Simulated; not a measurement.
# Li5O6Re, a composed functional: a self-consistent calculation at fixed positions

Program: an electronic-structure code (development build), plane waves with its own PAW datasets. The cell is strained, with displaced atoms. It was generated, and needn't be a real material.

## Input

Lengths are in Å, energies in eV and positions fractional. Keys for the starting density, mixing and convergence are left out.

```yaml
crystal:
  lattice:
    - [2.485444, 4.213307, -0.196847]
    - [2.544182, -4.247399, 0.136496]
    - [1.782954, 0.168443, -4.669932]
  atoms:
    - { symbol: Li, position: [0.675174, 0.330756, 0.996132] }
    - { symbol: Li, position: [0.334844, 0.676112, 0.998268] }
    - { symbol: Li, position: [0.821697, 0.181304, 0.525225] }
    - { symbol: Li, position: [0.201827, 0.853813, 0.477147] }
    - { symbol: O, position: [0.610296, 0.927919, 0.226771] }
    - { symbol: O, position: [0.085189, 0.391458, 0.757869] }
    - { symbol: O, position: [0.374909, 0.06464, 0.77145] }
    - { symbol: O, position: [0.91729, 0.61717, 0.218554] }
    - { symbol: O, position: [0.769747, 0.778601, 0.777308] }
    - { symbol: O, position: [0.230056, 0.240628, 0.233621] }
    - { symbol: Li, position: [0.504458, 0.499978, 0.50312] }
    - { symbol: Re, position: [0.006522, 0.993537, 0.998303] }
kpoints:
  mp_grid: { grid: [5, 4, 4], shift: [0.5, 0.0, 0.5] }
magnetization:
  spin_polarized: false
scf:
  occupations: { method: fermi_dirac, width: 0.0543 }
  lower_state_search: "off"
hamiltonian:
  pseudopotentials: { kind: paw }
  xc:
    exchange: { pbe: { weight: 1.0, kappa: 1.062, mu: 0.2379 } }
    correlation: lyp
basis:
  ecutwfc: 420
```

## Result

- Free energy: -15348.1386 eV per cell, -1279.0115 eV per atom (its zero depends on the PAW datasets)
- Energy extrapolated to zero smearing: -15348.1386 eV per cell
- Valence electrons: 66
- k-points at the start of the run: 40
- Spin: not polarised

Electrons near each atom are the smooth valence density's integral over a sphere (radii in Å: Li 1.40, O 0.95, Re 1.40). The spheres may overlap, only waves up to 11 Å⁻¹ are summed, and the values aren't ionic charges.

| Atom | Electrons |
|---|---|
| Li 1 | 3.93 |
| Li 2 | 4.06 |
| Li 3 | 3.63 |
| Li 4 | 3.64 |
| O 5 | 5.85 |
| O 6 | 5.78 |
| O 7 | 5.95 |
| O 8 | 5.85 |
| O 9 | 5.81 |
| O 10 | 5.76 |
| Li 11 | 3.74 |
| Re 12 | 15.46 |

Long-wave Fourier components of the smooth valence density, as the integral over the cell of the density times exp(-iG·r), in electrons:

| h k l | d, Å | Re | Im |
|---|---|---|---|
| 0 0 1 | 4.637 | 13.1 | 0.31 |
| 1 -1 0 | 4.220 | 10.4 | -0.36 |
| 0 1 0 | 4.162 | 11.1 | 0.55 |
| 1 0 0 | 4.020 | 10.1 | -0.86 |
| 1 0 1 | 3.771 | 9.58 | 0.95 |
| 0 1 1 | 3.672 | 9.26 | 1.89 |
| 1 -1 1 | 3.251 | 6.46 | -1.10 |
| 1 -1 -1 | 3.006 | 7.21 | -1.04 |
| 0 1 -1 | 2.729 | 4.74 | 0.99 |
| 1 0 -1 | 2.613 | 4.73 | 0.01 |
| 1 1 1 | 2.489 | 3.61 | 1.07 |
| 1 -2 0 | 2.456 | 2.81 | -1.25 |
| 1 0 2 | 2.413 | 3.35 | -0.37 |
| 2 -1 0 | 2.368 | 4.31 | -0.77 |

This state isn't known to be the ground state.
